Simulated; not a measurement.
# Rb2F8Au2, PBE: a self-consistent calculation at fixed positions

Program: an electronic-structure code (development build), plane waves with its own PAW datasets. The cell is strained, with displaced atoms. It was generated, and needn't be a real material.

## Input

Lengths are in Å, energies in eV and positions fractional. Keys for the starting density, mixing and convergence are left out.

```yaml
crystal:
  lattice:
    - [0.002971, 6.326856, 0.055826]
    - [6.22361, 0.002971, 0.020427]
    - [3.093706, 3.111391, -5.795615]
  atoms:
    - { symbol: Rb, position: [0.252849, 0.256483, 0.490509] }
    - { symbol: Rb, position: [0.732675, 0.730211, 0.501495] }
    - { symbol: F, position: [0.787183, 0.288345, 0.752402] }
    - { symbol: F, position: [0.262761, 0.453125, 0.765138] }
    - { symbol: F, position: [0.455426, 0.959253, 0.753173] }
    - { symbol: F, position: [0.970886, 0.771712, 0.76057] }
    - { symbol: F, position: [0.711163, 0.535844, 0.243693] }
    - { symbol: F, position: [0.233999, 0.712563, 0.238076] }
    - { symbol: F, position: [0.039969, 0.215145, 0.251711] }
    - { symbol: F, position: [0.558952, 0.058853, 0.222914] }
    - { symbol: Au, position: [0.501345, 0.00076, 0.99978] }
    - { symbol: Au, position: [0.996644, 0.488566, 0.015839] }
kpoints:
  mp_grid: { grid: [3, 3, 3], shift: [0.0, 0.0, 0.0] }
magnetization:
  spin_polarized: false
scf:
  occupations: { method: cold, width: 0.0503 }
  lower_state_search: "off"
hamiltonian:
  pseudopotentials: { kind: paw }
  xc: pbe
basis:
  ecutwfc: 420
```

## Result

- Free energy: -39299.1917 eV per cell, -3274.9326 eV per atom (its zero depends on the PAW datasets)
- Energy extrapolated to zero smearing: -39299.1917 eV per cell
- Valence electrons: 112
- k-points at the start of the run: 14
- Spin: not polarised

Electrons near each atom are the smooth valence density's integral over a sphere (radii in Å: Rb 1.40, F 0.96, Au 1.40). The spheres may overlap, only waves up to 11 Å⁻¹ are summed, and the values aren't ionic charges.

| Atom | Electrons |
|---|---|
| Rb 1 | 7.49 |
| Rb 2 | 7.48 |
| F 3 | 6.63 |
| F 4 | 6.66 |
| F 5 | 6.63 |
| F 6 | 6.64 |
| F 7 | 6.66 |
| F 8 | 6.65 |
| F 9 | 6.67 |
| F 10 | 6.66 |
| Au 11 | 17.84 |
| Au 12 | 17.96 |

Long-wave Fourier components of the smooth valence density, as its integral over the cell times exp(-iG·r), in electrons:

| h k l | d, Å | Re | Im |
|---|---|---|---|
| 0 0 1 | 5.833 | 21.4 | -1.81 |
| 1 0 0 | 5.604 | -0.40 | 0.24 |
| 1 0 1 | 5.520 | 0.82 | 0.34 |
| 0 1 0 | 5.506 | -2.07 | -2.32 |
| 0 1 1 | 5.476 | 0.07 | 0.73 |
| 1 1 1 | 4.438 | -30.6 | 0.50 |
| 1 -1 0 | 4.435 | -32.4 | 1.36 |
| 1 1 0 | 3.562 | -36.3 | -1.84 |
| 1 -1 -1 | 3.544 | -38.4 | 1.10 |
| 1 -1 1 | 3.517 | -35.9 | 0.12 |
| 1 1 2 | 3.503 | -36.0 | 0.74 |
| 1 0 -1 | 3.340 | -1.04 | -0.14 |
| 0 1 -1 | 3.308 | 2.16 | -1.74 |
| 0 1 2 | 3.288 | 1.05 | 0.55 |

This state isn't known to be the ground state.
